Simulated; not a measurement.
# Ca2MnO3, r2SCAN with spin-orbit coupling: a self-consistent calculation at fixed positions

Program: an electronic-structure code (development build), plane waves with its own PAW datasets. The cell is a known structure type with other elements put in, at an estimated volume. It was generated, and needn't be a real material.

## Input

Lengths are in Å, energies in eV and positions fractional. Keys for the starting density, mixing and convergence are left out.

```yaml
crystal:
  lattice:
    - [0.0, 0.0, 3.297015]
    - [0.0, -3.82308, 0.0]
    - [6.190881, 1.91154, -1.648507]
  atoms:
    - { symbol: Ca, position: [0.65, 0.15, 0.3] }
    - { symbol: Ca, position: [0.35, 0.85, 0.7] }
    - { symbol: Mn, position: [0.0, 0.5, 0.0], spin: 4.5, spin_axis: [0.10745, -0.88377, -0.45541] }
    - { symbol: O, position: [0.84, 0.34, 0.68] }
    - { symbol: O, position: [0.16, 0.66, 0.32] }
    - { symbol: O, position: [0.0, 0.0, 0.0] }
kpoints:
  mp_grid: { grid: [6, 5, 3], shift: [0.0, 0.0, 0.0] }
magnetization:
  noncollinear: true
  spin_orbit: true
scf:
  occupations: { method: fermi_dirac }
hamiltonian:
  pseudopotentials: { kind: paw_fr }
  xc: r2scan
basis:
  ecutwfc: 500
```

## Result

- Free energy: -9259.3982 eV per cell, -1543.2330 eV per atom (its zero depends on the PAW datasets)
- Energy extrapolated to zero smearing: -9259.3909 eV per cell
- Valence electrons: 53
- k-points at the start of the run: 46
- Spin: spinor wavefunctions
- Total spin moment of the cell: about (0.4, -3.0, -1.6) μB

Electrons near each atom are the smooth valence density's integral over a sphere (radii in Å: Ca 1.40, Mn 1.40, O 0.95). The spheres may overlap, only waves up to 11 Å⁻¹ are summed, and the values aren't ionic charges. The spin moments are the program's own, under a smooth weight round each atom that overlaps its neighbours', so an atom can show some of a neighbour's spin and they needn't add up to the total.

| Atom | Electrons | Spin moment (x, y, z), μB |
|---|---|---|
| Ca 1 | 8.54 | 0.00, 0.00, 0.00 |
| Ca 2 | 8.54 | 0.00, 0.00, 0.00 |
| Mn 3 | 15.05 | 0.34, -2.76, -1.42 |
| O 4 | 5.70 | 0.02, -0.13, -0.07 |
| O 5 | 5.70 | 0.02, -0.13, -0.07 |
| O 6 | 5.79 | 0.04, -0.35, -0.18 |

Long-wave Fourier components of the smooth valence density, as its integral over the cell times exp(-iG·r), in electrons:

| h k l | d, Å | Re | Im |
|---|---|---|---|
| 0 0 1 | 6.191 | 9.15 | 0.00 |
| 0 1 0 | 3.653 | -4.22 | 0.00 |
| 0 1 -1 | 3.653 | -4.22 | 0.00 |
| 1 0 0 | 3.186 | 13.4 | 0.00 |
| 1 0 -1 | 3.186 | 13.4 | 0.00 |
| 0 0 2 | 3.095 | -0.12 | 0.00 |
| 0 1 1 | 2.805 | -7.05 | 0.00 |
| 0 1 -2 | 2.805 | -7.05 | 0.00 |
| 1 0 1 | 2.576 | 14.6 | 0.00 |
| 1 0 -2 | 2.576 | 14.6 | 0.00 |
| 1 1 -1 | 2.497 | -22.5 | 0.00 |
| 1 -1 0 | 2.497 | -22.5 | 0.00 |
| 1 1 0 | 2.316 | 0.97 | 0.00 |
| 1 -1 1 | 2.316 | 0.97 | 0.00 |

This state isn't known to be the ground state.
